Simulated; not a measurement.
# HSnGaCa, RPBE: a self-consistent calculation at fixed positions

Program: an electronic-structure code (development build), plane waves with its own PAW datasets. The cell is strained, with displaced atoms. It was generated, and needn't be a real material.

## Input

Lengths are in Å, energies in eV and positions fractional. Keys for the starting density, mixing and convergence are left out.

```yaml
crystal:
  lattice:
    - [2.190115, 3.816113, 0.022358]
    - [-2.19944, 3.821497, -0.00659]
    - [0.032794, 0.010314, 4.971998]
  atoms:
    - { symbol: H, position: [0.665414, 0.662502, 0.963457] }
    - { symbol: Sn, position: [0.3354, 0.325378, 0.450924] }
    - { symbol: Ga, position: [0.66773, 0.665561, 0.618196] }
    - { symbol: Ca, position: [0.000695, 0.003348, 0.999439] }
kpoints:
  mp_grid: { grid: [5, 5, 4], shift: [0.5, 0.5, 0.5] }
magnetization:
  spin_polarized: false
scf:
  occupations: { method: fermi_dirac }
  lower_state_search: "off"
hamiltonian:
  pseudopotentials: { kind: paw }
  xc: rpbe
basis:
  ecutwfc: 420
```

## Result

- Free energy: -11659.9278 eV per cell, -2914.9820 eV per atom (its zero depends on the PAW datasets)
- Energy extrapolated to zero smearing: -11659.9273 eV per cell
- Valence electrons: 38
- k-points at the start of the run: 50
- Spin: not polarised

Electrons near each atom are the smooth valence density's integral over a sphere (radii in Å: H 0.66, Sn 1.40, Ga 1.40, Ca 1.40). The spheres may overlap, only waves up to 11 Å⁻¹ are summed, and the values aren't ionic charges.

| Atom | Electrons |
|---|---|
| H 1 | 0.66 |
| Sn 2 | 12.38 |
| Ga 3 | 12.20 |
| Ca 4 | 8.37 |

Long-wave Fourier components of the smooth valence density, as its integral over the cell times exp(-iG·r), in electrons:

| h k l | d, Å | Re | Im |
|---|---|---|---|
| 0 0 1 | 4.972 | -10.4 | 4.36 |
| 1 1 0 | 3.819 | -4.12 | -1.39 |
| 0 1 0 | 3.810 | -3.49 | 0.59 |
| 1 0 0 | 3.801 | -3.90 | 1.09 |
| 1 0 1 | 3.040 | 4.92 | -0.34 |
| 0 1 -1 | 3.038 | 20.0 | 3.67 |
| 1 1 1 | 3.035 | 20.4 | -3.35 |
| 1 1 -1 | 3.022 | 5.16 | 0.23 |
| 0 1 1 | 3.010 | 4.47 | -0.40 |
| 1 0 -1 | 3.000 | 20.1 | 3.22 |
| 0 0 2 | 2.486 | 11.5 | -3.90 |
| 1 2 0 | 2.205 | 17.9 | 0.41 |
| 2 1 0 | 2.200 | 17.9 | -0.01 |
| 1 -1 0 | 2.195 | 17.8 | -0.41 |

This state isn't known to be the ground state.
